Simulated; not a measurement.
# Na5SCoO2, PBE +U: a self-consistent calculation at fixed positions

Program: an electronic-structure code (development build), plane waves with its own PAW datasets. The cell is strained, with displaced atoms. It was generated, and needn't be a real material.

## Input

Lengths are in Å, energies in eV and positions fractional. Keys for the starting density, mixing and convergence are left out.

```yaml
crystal:
  lattice:
    - [4.663084, 0.001851, -0.020315]
    - [0.001851, 4.653751, 0.078505]
    - [-0.035594, 0.137546, 8.079009]
  atoms:
    - { symbol: Na, position: [0.007463, 0.985543, 0.485817] }
    - { symbol: S, position: [0.513217, 0.463058, 0.476218] }
    - { symbol: Na, position: [0.07821, 0.49924, 0.255112] }
    - { symbol: Na, position: [0.515689, 0.949711, 0.252714] }
    - { symbol: Na, position: [0.965044, 0.495604, 0.738994] }
    - { symbol: Na, position: [0.522707, 0.960109, 0.760168] }
    - { symbol: Co, position: [0.928561, 0.938104, 0.026862] }
    - { symbol: O, position: [0.00041, 0.01928, 0.237472] }
    - { symbol: O, position: [0.010041, 0.952392, 0.793401] }
kpoints:
  mp_grid: { grid: [4, 4, 3], shift: [0.5, 0.0, 0.0] }
magnetization:
  spin_polarized: true
scf:
  occupations: { method: fermi_dirac }
hamiltonian:
  pseudopotentials: { kind: paw }
  xc: pbe
  hubbard:
    projectors: all-electron-ortho-atomic
    sites: [{ species: Co, l: d, u_eff: 5.06 }]
basis:
  ecutwfc: 420
```

## Result

- Free energy: -14597.1967 eV per cell, -1621.9107 eV per atom (its zero depends on the PAW datasets)
- Energy extrapolated to zero smearing: -14597.1967 eV per cell
- Valence electrons: 80
- k-points at the start of the run: 24
- Spin: collinear
- Total spin moment of the cell: about 2.0 μB

Electrons near each atom are the smooth valence density's integral over a sphere (radii in Å: Na 1.40, S 1.32, Co 1.39, O 0.95). The spheres may overlap, only waves up to 11 Å⁻¹ are summed, and the values aren't ionic charges. The spin moments are the program's own, from other spheres that don't overlap.

| Atom | Electrons | Spin moment, μB |
|---|---|---|
| Na 1 | 8.50 | 0.00 |
| S 2 | 5.24 | -0.01 |
| Na 3 | 8.40 | 0.00 |
| Na 4 | 8.41 | 0.00 |
| Na 5 | 8.36 | 0.00 |
| Na 6 | 8.33 | 0.00 |
| Co 7 | 16.89 | 1.76 |
| O 8 | 5.70 | 0.04 |
| O 9 | 5.60 | 0.03 |

Eigenvalues of the Hubbard occupation matrices (spin up; spin down):

- Co 7 3d: 0.85 0.99 0.99 0.99 1.00; 0.06 0.07 0.70 0.98 0.98

Long-wave Fourier components of the smooth valence density, as its integral over the cell times exp(-iG·r), in electrons:

| h k l | d, Å | Re | Im |
|---|---|---|---|
| 0 0 1 | 8.075 | 3.58 | -4.56 |
| 1 0 0 | 4.663 | 26.6 | 6.00 |
| 0 1 0 | 4.652 | 27.1 | 10.3 |
| 0 1 1 | 4.091 | 11.8 | 3.57 |
| 1 0 -1 | 4.053 | 14.1 | 7.71 |
| 0 0 2 | 4.038 | -14.7 | 0.35 |
| 1 0 1 | 4.023 | 6.00 | 4.43 |
| 0 1 -1 | 3.973 | 12.9 | 8.46 |
| 1 1 0 | 3.295 | 1.80 | 10.3 |
| 1 -1 0 | 3.292 | 6.61 | 5.12 |
| 0 1 2 | 3.102 | 7.78 | 0.02 |
| 1 -1 -1 | 3.081 | -1.63 | 6.46 |
| 1 1 1 | 3.070 | 4.88 | 5.44 |
| 1 0 -2 | 3.066 | 4.73 | 8.83 |

This state isn't known to be the ground state.
